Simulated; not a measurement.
# B2NdPd2, PBE: a self-consistent calculation at fixed positions

Program: an electronic-structure code (development build), plane waves with its own PAW datasets. The cell is a known structure type with other elements put in, then strained and with its atoms displaced. It was generated, and needn't be a real material.

## Input

Lengths are in Å, energies in eV and positions fractional. Keys for the starting density, mixing and convergence are left out.

```yaml
crystal:
  lattice:
    - [0.006589, 3.86067, 0.00867]
    - [3.845256, 0.006589, 0.001775]
    - [1.923775, 1.923137, -4.633506]
  atoms:
    - { symbol: B, position: [0.353585, 0.393598, 0.2458] }
    - { symbol: B, position: [0.598528, 0.616824, 0.768403] }
    - { symbol: Nd, position: [0.98775, 0.037067, 0.998851] }
    - { symbol: Pd, position: [0.774219, 0.268704, 0.481108] }
    - { symbol: Pd, position: [0.256506, 0.747849, 0.491331] }
kpoints:
  mp_grid: { grid: [5, 5, 4], shift: [0.0, 0.5, 0.0] }
magnetization:
  spin_polarized: false
scf:
  occupations: { method: fermi_dirac }
  lower_state_search: "off"
hamiltonian:
  pseudopotentials: { kind: paw }
  xc: pbe
basis:
  ecutwfc: 420
```

## Result

- Free energy: -21588.2123 eV per cell, -4317.6425 eV per atom (its zero depends on the PAW datasets)
- Energy extrapolated to zero smearing: -21587.9238 eV per cell
- Valence electrons: 56
- k-points at the start of the run: 51
- Spin: not polarised

Electrons near each atom are the smooth valence density's integral over a sphere (radii in Å: B 1.15, Nd 1.40, Pd 1.40). The spheres may overlap, only waves up to 11 Å⁻¹ are summed, and the values aren't ionic charges.

| Atom | Electrons |
|---|---|
| B 1 | 2.80 |
| B 2 | 2.62 |
| Nd 3 | 11.64 |
| Pd 4 | 17.69 |
| Pd 5 | 17.67 |

Long-wave Fourier components of the smooth valence density, as its integral over the cell times exp(-iG·r), in electrons:

| h k l | d, Å | Re | Im |
|---|---|---|---|
| 0 0 1 | 4.639 | -19.3 | -2.50 |
| 1 0 0 | 3.570 | 6.96 | 0.10 |
| 1 0 1 | 3.559 | 4.75 | 0.40 |
| 0 1 0 | 3.553 | 3.37 | -1.67 |
| 0 1 1 | 3.551 | 6.21 | -1.59 |
| 1 1 1 | 2.729 | -13.4 | 0.66 |
| 1 -1 0 | 2.720 | -13.7 | 3.12 |
| 1 0 -1 | 2.419 | 4.10 | 0.85 |
| 0 1 -1 | 2.411 | 7.33 | -1.36 |
| 0 1 2 | 2.409 | 5.63 | -1.15 |
| 1 0 2 | 2.408 | 5.48 | 0.48 |
| 1 1 0 | 2.356 | 22.6 | -3.36 |
| 1 -1 -1 | 2.349 | 22.3 | -1.09 |
| 1 1 2 | 2.348 | 22.7 | -0.18 |

This state isn't known to be the ground state.
